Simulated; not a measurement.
# Fe4Al4, BLYP: a self-consistent calculation at fixed positions

Program: an electronic-structure code (development build), plane waves with its own PAW datasets. The cell is strained, with displaced atoms. It was generated, and needn't be a real material.

## Input

Lengths are in Å, energies in eV and positions fractional. Keys for the starting density, mixing and convergence are left out.

```yaml
crystal:
  lattice:
    - [6.065142, 2.817533, -0.014461]
    - [-0.073202, 5.78147, -0.091371]
    - [0.015612, -0.045686, 2.95546]
  atoms:
    - { symbol: Fe, position: [0.250046, 0.127343, 0.503736] }
    - { symbol: Fe, position: [0.244509, 0.631747, 0.492414] }
    - { symbol: Fe, position: [0.754795, 0.363033, 0.510604] }
    - { symbol: Fe, position: [0.725114, 0.893632, 0.506083] }
    - { symbol: Al, position: [0.001991, 0.990953, 0.001238] }
    - { symbol: Al, position: [0.004704, 0.510479, 0.012306] }
    - { symbol: Al, position: [0.506419, 0.229715, 0.030115] }
    - { symbol: Al, position: [0.49676, 0.745168, 0.003874] }
kpoints:
  mp_grid: { grid: [3, 4, 6], shift: [0.5, 0.5, 0.5] }
magnetization:
  spin_polarized: false
scf:
  occupations: { method: fermi_dirac }
  lower_state_search: "off"
hamiltonian:
  pseudopotentials: { kind: paw }
  xc: blyp
basis:
  ecutwfc: 420
```

## Result

- Free energy: -20116.7507 eV per cell, -2514.5938 eV per atom (its zero depends on the PAW datasets)
- Energy extrapolated to zero smearing: -20116.5573 eV per cell
- Valence electrons: 76
- k-points at the start of the run: 36
- Spin: not polarised

Electrons near each atom are the smooth valence density's integral over a sphere (radii in Å: Fe 1.40, Al 1.40). The spheres may overlap, only waves up to 11 Å⁻¹ are summed, and the values aren't ionic charges.

| Atom | Electrons |
|---|---|
| Fe 1 | 15.87 |
| Fe 2 | 15.91 |
| Fe 3 | 15.81 |
| Fe 4 | 15.95 |
| Al 5 | 2.47 |
| Al 6 | 2.41 |
| Al 7 | 2.55 |
| Al 8 | 2.46 |

Long-wave Fourier components of the smooth valence density, as its integral over the cell times exp(-iG·r), in electrons:

| h k l | d, Å | Re | Im |
|---|---|---|---|
| 1 0 0 | 6.100 | -1.35 | -0.23 |
| 0 1 0 | 5.272 | 2.38 | -1.46 |
| 1 1 0 | 5.173 | -0.08 | 0.40 |
| 1 -1 0 | 3.365 | -4.24 | 2.36 |
| 2 1 0 | 3.288 | 2.08 | -0.90 |
| 2 0 0 | 3.050 | -43.6 | -3.82 |
| 0 0 1 | 2.954 | -43.6 | 0.74 |
| 1 2 0 | 2.889 | -43.1 | 0.57 |
| 1 0 1 | 2.669 | -0.40 | 0.13 |
| 1 0 -1 | 2.649 | 2.36 | 0.15 |
| 0 2 0 | 2.636 | -0.34 | -0.49 |
| 0 1 -1 | 2.614 | -2.40 | 0.92 |
| 1 1 -1 | 2.592 | -0.75 | 0.21 |
| 2 2 0 | 2.587 | 2.25 | -0.05 |

This state isn't known to be the ground state.
